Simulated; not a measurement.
# O8S2Hg4, a composed functional: a self-consistent calculation at fixed positions

Program: an electronic-structure code (development build), plane waves with its own PAW datasets. The cell matches entry 1527303 of the Crystallography Open Database, at 0.969 times its volume per atom.

## Input

Lengths are in Å, energies in eV and positions fractional. Keys for the starting density, mixing and convergence are left out.

```yaml
crystal:
  lattice:
    - [6.21551169, 0.0, 0.0]
    - [0.0, 4.38169723, 0.0]
    - [-0.25433301, 0.0, 8.27690759]
  atoms:
    - { symbol: O, position: [0.693, 0.394, 0.262] }
    - { symbol: O, position: [0.307, 0.394, 0.238] }
    - { symbol: O, position: [0.307, 0.606, 0.738] }
    - { symbol: O, position: [0.693, 0.606, 0.762] }
    - { symbol: S, position: [0.5, 0.566, 0.75] }
    - { symbol: S, position: [0.5, 0.434, 0.25] }
    - { symbol: O, position: [0.497, 0.767, 0.104] }
    - { symbol: O, position: [0.503, 0.767, 0.396] }
    - { symbol: O, position: [0.503, 0.233, 0.896] }
    - { symbol: O, position: [0.497, 0.233, 0.604] }
    - { symbol: Hg, position: [0.1929, 0.0524, 0.9797] }
    - { symbol: Hg, position: [0.8071, 0.0524, 0.5203] }
    - { symbol: Hg, position: [0.8071, 0.9476, 0.0203] }
    - { symbol: Hg, position: [0.1929, 0.9476, 0.4797] }
kpoints:
  mp_grid: { grid: [3, 4, 2], shift: [0.5, 0.5, 0.0] }
magnetization:
  spin_polarized: false
scf:
  occupations: { method: fermi_dirac }
  lower_state_search: "off"
hamiltonian:
  pseudopotentials: { kind: paw }
  xc: { exchange: slater, correlation: lda }
basis:
  ecutwfc: 420
```

## Result

- Free energy: -60244.2158 eV per cell, -4303.1583 eV per atom (its zero depends on the PAW datasets)
- Energy extrapolated to zero smearing: -60244.2071 eV per cell
- Valence electrons: 140
- k-points at the start of the run: 8
- Spin: not polarised

Electrons near each atom are the smooth valence density's integral over a sphere (radii in Å: O 0.95, S 1.32, Hg 1.40). The spheres may overlap, only waves up to 11 Å⁻¹ are summed, and the values aren't ionic charges.

| Atom | Electrons |
|---|---|
| O 1 | 6.28 |
| O 2 | 6.28 |
| O 3 | 6.28 |
| O 4 | 6.28 |
| S 5 | 10.91 |
| S 6 | 10.91 |
| O 7 | 5.56 |
| O 8 | 5.56 |
| O 9 | 5.56 |
| O 10 | 5.56 |
| Hg 11 | 18.61 |
| Hg 12 | 18.61 |
| Hg 13 | 18.61 |
| Hg 14 | 18.61 |

Long-wave Fourier components of the smooth valence density, as its integral over the cell times exp(-iG·r), in electrons:

| h k l | d, Å | Re | Im |
|---|---|---|---|
| 1 0 0 | 6.213 | -14.8 | 0.00 |
| 0 1 0 | 4.382 | 38.8 | 0.00 |
| 0 0 2 | 4.138 | 37.7 | 0.00 |
| 0 1 1 | 3.873 | -0.09 | 0.00 |
| 0 1 -1 | 3.873 | 0.09 | 0.00 |
| 1 1 0 | 3.581 | 27.8 | 0.00 |
| 1 -1 0 | 3.581 | 27.8 | 0.00 |
| 1 0 -2 | 3.494 | 16.4 | 0.00 |
| 1 0 2 | 3.396 | 35.9 | 0.00 |
| 1 1 -1 | 3.308 | -12.1 | 0.00 |
| 1 -1 -1 | 3.308 | 12.1 | 0.00 |
| 1 1 1 | 3.265 | -21.0 | 0.00 |
| 1 -1 1 | 3.265 | 21.0 | 0.00 |
| 2 0 0 | 3.106 | -28.7 | 0.00 |

This state isn't known to be the ground state.
